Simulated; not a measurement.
# Y4Cl12, a composed functional: a self-consistent calculation at fixed positions

Program: an electronic-structure code (development build), plane waves with its own PAW datasets. The cell is a slab in vacuum. It was generated, and needn't be a real material.

## Input

Lengths are in Å, energies in eV and positions fractional. Keys for the starting density, mixing and convergence are left out.

```yaml
crystal:
  lattice:
    - [9.461828, 0.0, 0.0]
    - [3.010411, -9.481028, 0.0]
    - [0.0, 0.0, 15.985475]
  atoms:
    - { symbol: "Y", position: [0.177924, 0.1009, 0.161979] }
    - { symbol: "Y", position: [0.032716, 0.666374, 0.101366] }
    - { symbol: "Y", position: [0.678355, 0.076698, 0.181264] }
    - { symbol: "Y", position: [0.497084, 0.636357, 0.134361] }
    - { symbol: Cl, position: [0.447803, 0.181247, 0.074841] }
    - { symbol: Cl, position: [0.786535, 0.576248, 0.178889] }
    - { symbol: Cl, position: [0.903356, 0.15895, 0.101549] }
    - { symbol: Cl, position: [0.266856, 0.54796, 0.224265] }
    - { symbol: Cl, position: [0.941432, 0.862941, 0.224428] }
    - { symbol: Cl, position: [0.197448, 0.841956, 0.114251] }
    - { symbol: Cl, position: [0.652527, 0.416414, 0.011733] }
    - { symbol: Cl, position: [0.623411, 0.371923, 0.216004] }
    - { symbol: Cl, position: [0.768337, 0.876416, 0.064267] }
    - { symbol: Cl, position: [0.479914, 0.923291, 0.176659] }
    - { symbol: Cl, position: [0.304804, 0.525203, 0.02043] }
    - { symbol: Cl, position: [0.08138, 0.36073, 0.078418] }
kpoints:
  mp_grid: { grid: [2, 2, 1], shift: [0.5, 0.5, 0.0] }
magnetization:
  spin_polarized: false
scf:
  occupations: { method: fermi_dirac }
  lower_state_search: "off"
hamiltonian:
  pseudopotentials: { kind: paw }
  xc: { exchange: r2scan, correlation: pbesol }
basis:
  ecutwfc: 500
```

## Result

- Free energy: -28537.4033 eV per cell, -1783.5877 eV per atom (its zero depends on the PAW datasets)
- Energy extrapolated to zero smearing: -28537.3995 eV per cell
- Valence electrons: 128
- k-points at the start of the run: 2
- Spin: not polarised

Electrons near each atom are the smooth valence density's integral over a sphere (radii in Å: Y 1.40, Cl 1.28). The spheres may overlap, only waves up to 11 Å⁻¹ are summed, and the values aren't ionic charges.

| Atom | Electrons |
|---|---|
| Y 1 | 8.54 |
| Y 2 | 8.55 |
| Y 3 | 8.59 |
| Y 4 | 8.50 |
| Cl 5 | 6.21 |
| Cl 6 | 6.25 |
| Cl 7 | 6.24 |
| Cl 8 | 6.22 |
| Cl 9 | 6.29 |
| Cl 10 | 6.33 |
| Cl 11 | 6.18 |
| Cl 12 | 6.24 |
| Cl 13 | 6.29 |
| Cl 14 | 6.30 |
| Cl 15 | 6.21 |
| Cl 16 | 6.23 |

Long-wave Fourier components of the smooth valence density, as its integral over the cell times exp(-iG·r), in electrons:

| h k l | d, Å | Re | Im |
|---|---|---|---|
| 0 0 1 | 15.986 | 78.1 | -83.9 |
| 0 1 0 | 9.481 | -4.06 | 4.97 |
| 1 0 0 | 9.018 | -2.83 | 2.15 |
| 0 1 1 | 8.155 | 1.01 | -3.13 |
| 0 1 -1 | 8.155 | -11.4 | 4.78 |
| 0 0 2 | 7.993 | -7.18 | -80.9 |
| 1 0 1 | 7.854 | 1.81 | 0.29 |
| 1 0 -1 | 7.854 | -3.40 | -1.95 |
| 1 1 0 | 7.823 | 10.6 | 12.3 |
| 1 1 1 | 7.026 | 10.8 | 0.04 |
| 1 1 -1 | 7.026 | -1.82 | 12.4 |
| 0 1 2 | 6.111 | -4.85 | -11.7 |
| 0 1 -2 | 6.111 | -14.9 | 0.68 |
| 1 0 2 | 5.981 | 1.19 | -6.63 |

This state isn't known to be the ground state.
